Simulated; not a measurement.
# Ba2As6NaBr, r2SCAN with spin-orbit coupling: a self-consistent calculation at fixed positions

Program: an electronic-structure code (development build), plane waves with its own PAW datasets. The cell is a known structure type with other elements put in, at an estimated volume. It was generated, and needn't be a real material.

## Input

Lengths are in Å, energies in eV and positions fractional. Keys for the starting density, mixing and convergence are left out.

```yaml
crystal:
  lattice:
    - [0.0, 4.809265, 4.809265]
    - [4.809265, 0.0, 4.809265]
    - [4.809265, 4.809265, 0.0]
  atoms:
    - { symbol: Ba, position: [0.25, 0.25, 0.25] }
    - { symbol: Ba, position: [0.75, 0.75, 0.75] }
    - { symbol: As, position: [0.7744, 0.2256, 0.2256] }
    - { symbol: As, position: [0.2256, 0.7744, 0.2256] }
    - { symbol: As, position: [0.2256, 0.7744, 0.7744] }
    - { symbol: As, position: [0.7744, 0.2256, 0.7744] }
    - { symbol: As, position: [0.2256, 0.2256, 0.7744] }
    - { symbol: As, position: [0.7744, 0.7744, 0.2256] }
    - { symbol: Na, position: [0.5, 0.5, 0.5] }
    - { symbol: Br, position: [0.0, 0.0, 0.0] }
kpoints:
  mp_grid: { grid: [3, 3, 3], shift: [0.0, 0.0, 0.0] }
magnetization:
  noncollinear: true
  spin_orbit: true
scf:
  occupations: { method: gaussian, width: 0.0269 }
hamiltonian:
  pseudopotentials: { kind: paw_fr }
  xc: r2scan
total_charge: -1
basis:
  ecutwfc: 500
```

## Result

- Free energy: -45331.3588 eV per cell, -4533.1359 eV per atom (its zero depends on the PAW datasets)
- Energy extrapolated to zero smearing: -45331.3556 eV per cell
- Valence electrons: 127
- k-points at the start of the run: 4
- Spin: spinor wavefunctions, with every site's spin moment under 0.01 μB

Electrons near each atom are the smooth valence density's integral over a sphere (radii in Å: Ba 1.40, As 1.40, Na 1.40, Br 1.40). The spheres may overlap, only waves up to 11 Å⁻¹ are summed, and the values aren't ionic charges.

| Atom | Electrons |
|---|---|
| Ba 1 | 7.42 |
| Ba 2 | 7.42 |
| As 3 | 14.40 |
| As 4 | 14.40 |
| As 5 | 14.40 |
| As 6 | 14.40 |
| As 7 | 14.40 |
| As 8 | 14.40 |
| Na 9 | 8.71 |
| Br 10 | 7.90 |

Long-wave Fourier components of the smooth valence density, as its integral over the cell times exp(-iG·r), in electrons:

| h k l | d, Å | Re | Im |
|---|---|---|---|
| 0 1 0 | 5.553 | 9.28 | 0.00 |
| 1 0 0 | 5.553 | 9.28 | 0.00 |
| 1 1 1 | 5.553 | 9.28 | 0.00 |
| 0 0 1 | 5.553 | 9.28 | 0.00 |
| 0 1 1 | 4.809 | 26.4 | 0.00 |
| 1 0 1 | 4.809 | 26.4 | 0.00 |
| 1 1 0 | 4.809 | 26.4 | 0.00 |
| 1 -1 0 | 3.401 | -1.21 | 0.00 |
| 1 2 1 | 3.401 | -1.21 | 0.00 |
| 2 1 1 | 3.401 | -1.21 | 0.00 |
| 0 1 -1 | 3.401 | -1.21 | 0.00 |
| 1 0 -1 | 3.401 | -1.21 | 0.00 |
| 1 1 2 | 3.401 | -1.21 | 0.00 |
| 0 2 1 | 2.900 | -6.77 | 0.00 |

This state isn't known to be the ground state.
